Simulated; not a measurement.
# RhDy2Si4In6, r2SCAN: a self-consistent calculation at fixed positions

Program: an electronic-structure code (development build), plane waves with its own PAW datasets. The cell is a known structure type with other elements put in, then strained and with its atoms displaced. It was generated, and needn't be a real material.

## Input

Lengths are in Å, energies in eV and positions fractional. Keys for the starting density, mixing and convergence are left out.

```yaml
crystal:
  lattice:
    - [4.390031, -0.00749, 0.102967]
    - [-2.201502, 3.820189, -0.108604]
    - [-1.785255, 1.012027, 18.195906]
  atoms:
    - { symbol: Rh, position: [0.984925, 0.011362, 0.99741] }
    - { symbol: Dy, position: [0.420337, 0.565756, 0.30231] }
    - { symbol: Dy, position: [0.560429, 0.42017, 0.700372] }
    - { symbol: Si, position: [0.130858, 0.887427, 0.397125] }
    - { symbol: Si, position: [0.904716, 0.174472, 0.595516] }
    - { symbol: Si, position: [0.752583, 0.257267, 0.19938] }
    - { symbol: Si, position: [0.261355, 0.72544, 0.798667] }
    - { symbol: In, position: [0.693787, 0.33246, 0.053972] }
    - { symbol: In, position: [0.302963, 0.684421, 0.954476] }
    - { symbol: In, position: [0.059392, 0.939445, 0.155573] }
    - { symbol: In, position: [0.948923, 0.046933, 0.849007] }
    - { symbol: In, position: [0.823129, 0.186695, 0.446344] }
    - { symbol: In, position: [0.189731, 0.809723, 0.555894] }
kpoints:
  mp_grid: { grid: [5, 5, 1], shift: [0.5, 0.5, 0.0] }
magnetization:
  spin_polarized: false
scf:
  occupations: { method: fermi_dirac, width: 0.025 }
  lower_state_search: standard
hamiltonian:
  pseudopotentials: { kind: paw }
  xc: r2scan
basis:
  ecutwfc: 500
```

## Result

- Free energy: -63872.4131 eV per cell, -4913.2625 eV per atom (its zero depends on the PAW datasets)
- Energy extrapolated to zero smearing: -63872.3447 eV per cell
- Valence electrons: 151
- k-points at the start of the run: 13
- Spin: not polarised

Electrons near each atom are the smooth valence density's integral over a sphere (radii in Å: Rh 1.40, Dy 1.40, Si 1.40, In 1.40). The spheres may overlap, only waves up to 11 Å⁻¹ are summed, and the values aren't ionic charges.

| Atom | Electrons |
|---|---|
| Rh 1 | 16.47 |
| Dy 2 | 17.77 |
| Dy 3 | 17.76 |
| Si 4 | 3.31 |
| Si 5 | 3.36 |
| Si 6 | 3.35 |
| Si 7 | 3.29 |
| In 8 | 11.57 |
| In 9 | 11.58 |
| In 10 | 11.56 |
| In 11 | 11.55 |
| In 12 | 11.54 |
| In 13 | 11.56 |

Long-wave Fourier components of the smooth valence density, as its integral over the cell times exp(-iG·r), in electrons:

| h k l | d, Å | Re | Im |
|---|---|---|---|
| 0 0 1 | 18.246 | 15.3 | -0.43 |
| 0 0 2 | 9.123 | 12.5 | 0.03 |
| 0 0 3 | 6.082 | 20.8 | 0.17 |
| 0 0 4 | 4.561 | 15.7 | 0.36 |
| 0 1 0 | 3.814 | 4.31 | -1.35 |
| 1 -1 0 | 3.799 | 15.8 | 1.65 |
| 1 0 0 | 3.796 | 7.39 | -1.51 |
| 1 -1 -1 | 3.784 | 3.89 | -0.54 |
| 0 1 1 | 3.764 | 19.2 | 1.21 |
| 1 0 -1 | 3.750 | 19.5 | 2.54 |
| 0 1 -1 | 3.703 | 9.81 | -0.05 |
| 1 0 1 | 3.685 | 11.6 | 1.30 |
| 1 -1 1 | 3.658 | 23.3 | 0.95 |
| 0 0 5 | 3.649 | -4.72 | 2.51 |

This state isn't known to be the ground state.
